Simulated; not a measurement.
# O4Br2Cd2Bi2, a composed functional: a self-consistent calculation at fixed positions

Program: an electronic-structure code (development build), plane waves with its own PAW datasets. The cell is a known structure type with other elements put in, then strained and with its atoms displaced. It was generated, and needn't be a real material.

## Input

Lengths are in Å, energies in eV and positions fractional. Keys for the starting density, mixing and convergence are left out.

```yaml
crystal:
  lattice:
    - [8.003368, 0.041818, -0.134975]
    - [0.022815, 4.323859, 0.010692]
    - [-1.382999, 0.00866, 6.216829]
  atoms:
    - { symbol: O, position: [0.864973, 0.249016, 0.520231] }
    - { symbol: O, position: [0.136395, 0.746239, 0.49361] }
    - { symbol: O, position: [0.406954, 0.248351, 0.556339] }
    - { symbol: O, position: [0.604253, 0.744573, 0.449867] }
    - { symbol: Br, position: [0.811498, 0.746174, 0.044354] }
    - { symbol: Br, position: [0.182302, 0.228259, 0.956393] }
    - { symbol: Cd, position: [0.908496, 0.756832, 0.655047] }
    - { symbol: Cd, position: [0.092885, 0.25023, 0.33867] }
    - { symbol: Bi, position: [0.597034, 0.242062, 0.31411] }
    - { symbol: Bi, position: [0.400457, 0.762382, 0.680885] }
kpoints:
  mp_grid: { grid: [3, 4, 3], shift: [0.5, 0.0, 0.0] }
magnetization:
  spin_polarized: false
scf:
  occupations: { method: fermi_dirac }
  lower_state_search: "off"
hamiltonian:
  pseudopotentials: { kind: paw }
  xc: { exchange: r2scan, correlation: pbesol }
basis:
  ecutwfc: 500
```

## Result

- Free energy: -49285.5392 eV per cell, -4928.5539 eV per atom (its zero depends on the PAW datasets)
- Energy extrapolated to zero smearing: -49285.5392 eV per cell
- Valence electrons: 108
- k-points at the start of the run: 19
- Spin: not polarised

Electrons near each atom are the smooth valence density's integral over a sphere (radii in Å: O 0.95, Br 1.40, Cd 1.40, Bi 1.40). The spheres may overlap, only waves up to 11 Å⁻¹ are summed, and the values aren't ionic charges.

| Atom | Electrons |
|---|---|
| O 1 | 5.62 |
| O 2 | 5.64 |
| O 3 | 5.64 |
| O 4 | 5.63 |
| Br 5 | 6.11 |
| Br 6 | 6.12 |
| Cd 7 | 18.53 |
| Cd 8 | 18.48 |
| Bi 9 | 12.55 |
| Bi 10 | 12.60 |

Long-wave Fourier components of the smooth valence density, as its integral over the cell times exp(-iG·r), in electrons:

| h k l | d, Å | Re | Im |
|---|---|---|---|
| 1 0 0 | 7.783 | 12.6 | 0.12 |
| 0 0 1 | 6.193 | -40.6 | 0.16 |
| 1 0 -1 | 5.514 | -3.34 | -0.30 |
| 1 0 1 | 4.373 | -3.15 | -0.14 |
| 0 1 0 | 4.324 | 2.29 | 0.02 |
| 2 0 0 | 3.891 | 15.0 | -0.46 |
| 1 1 0 | 3.798 | -11.6 | -0.20 |
| 1 -1 0 | 3.761 | 11.1 | -0.62 |
| 2 0 -1 | 3.708 | 25.8 | -0.68 |
| 0 1 1 | 3.554 | -35.5 | 0.19 |
| 0 1 -1 | 3.536 | 35.0 | -1.79 |
| 1 1 -1 | 3.408 | 4.62 | -2.07 |
| 1 -1 -1 | 3.397 | -4.99 | 0.25 |
| 1 0 -2 | 3.140 | -5.79 | 1.00 |

This state isn't known to be the ground state.
